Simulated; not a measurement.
# NbRu, a composed functional: a self-consistent calculation at fixed positions

Program: an electronic-structure code (development build), plane waves with its own PAW datasets. The system is an isolated atom, molecule or cluster in a periodic box.

## Input

Lengths are in Å, energies in eV and positions fractional. Keys for the starting density, mixing and convergence are left out.

```yaml
crystal:
  lattice:
    - [11.897936, 0.0, 0.0]
    - [0.0, 13.771116, 0.0]
    - [0.0, 0.0, 10.5506]
  atoms:
    - { symbol: Nb, position: [0.650002, 0.641982, 0.883948] }
    - { symbol: Ru, position: [0.53251, 0.488674, 0.999996] }
kpoints:
  mp_grid: { grid: [1, 1, 1], shift: [0.0, 0.0, 0.0] }
magnetization:
  spin_polarized: false
scf:
  occupations: { method: fermi_dirac, width: 0.0268 }
  lower_state_search: "off"
hamiltonian:
  pseudopotentials: { kind: paw }
  xc: { exchange: r2scan, correlation: pbe }
basis:
  ecutwfc: 500
```

## Result

- Free energy: -10438.8409 eV per cell, -5219.4204 eV per atom (its zero depends on the PAW datasets)
- Energy extrapolated to zero smearing: -10438.8223 eV per cell
- Valence electrons: 29
- k-points at the start of the run: 1
- Spin: not polarised

Electrons near each atom are the smooth valence density's integral over a sphere (radii in Å: Nb 1.40, Ru 1.40). The spheres may overlap, only waves up to 11 Å⁻¹ are summed, and the values aren't ionic charges.

| Atom | Electrons |
|---|---|
| Nb 1 | 10.89 |
| Ru 2 | 14.65 |

Long-wave Fourier components of the smooth valence density, as its integral over the cell times exp(-iG·r), in electrons:

| h k l | d, Å | Re | Im |
|---|---|---|---|
| 0 1 0 | 13.771 | -23.5 | 8.62 |
| 1 0 0 | 11.898 | -22.4 | 13.1 |
| 0 0 1 | 10.551 | 24.4 | 8.07 |
| 1 1 0 | 9.003 | 12.0 | -13.7 |
| 1 -1 0 | 9.003 | 26.2 | -4.68 |
| 0 1 1 | 8.375 | -26.3 | 0.82 |
| 0 1 -1 | 8.375 | -14.5 | 10.8 |
| 1 0 1 | 7.894 | -25.6 | 5.41 |
| 1 0 -1 | 7.894 | -13.4 | 14.6 |
| 0 2 0 | 6.886 | 12.2 | -9.10 |
| 1 1 1 | 6.849 | 19.3 | -11.9 |
| 1 1 -1 | 6.849 | 5.06 | -8.56 |
| 1 -1 1 | 6.849 | 22.5 | 3.05 |
| 1 -1 -1 | 6.849 | 21.7 | -11.7 |

This state isn't known to be the ground state.
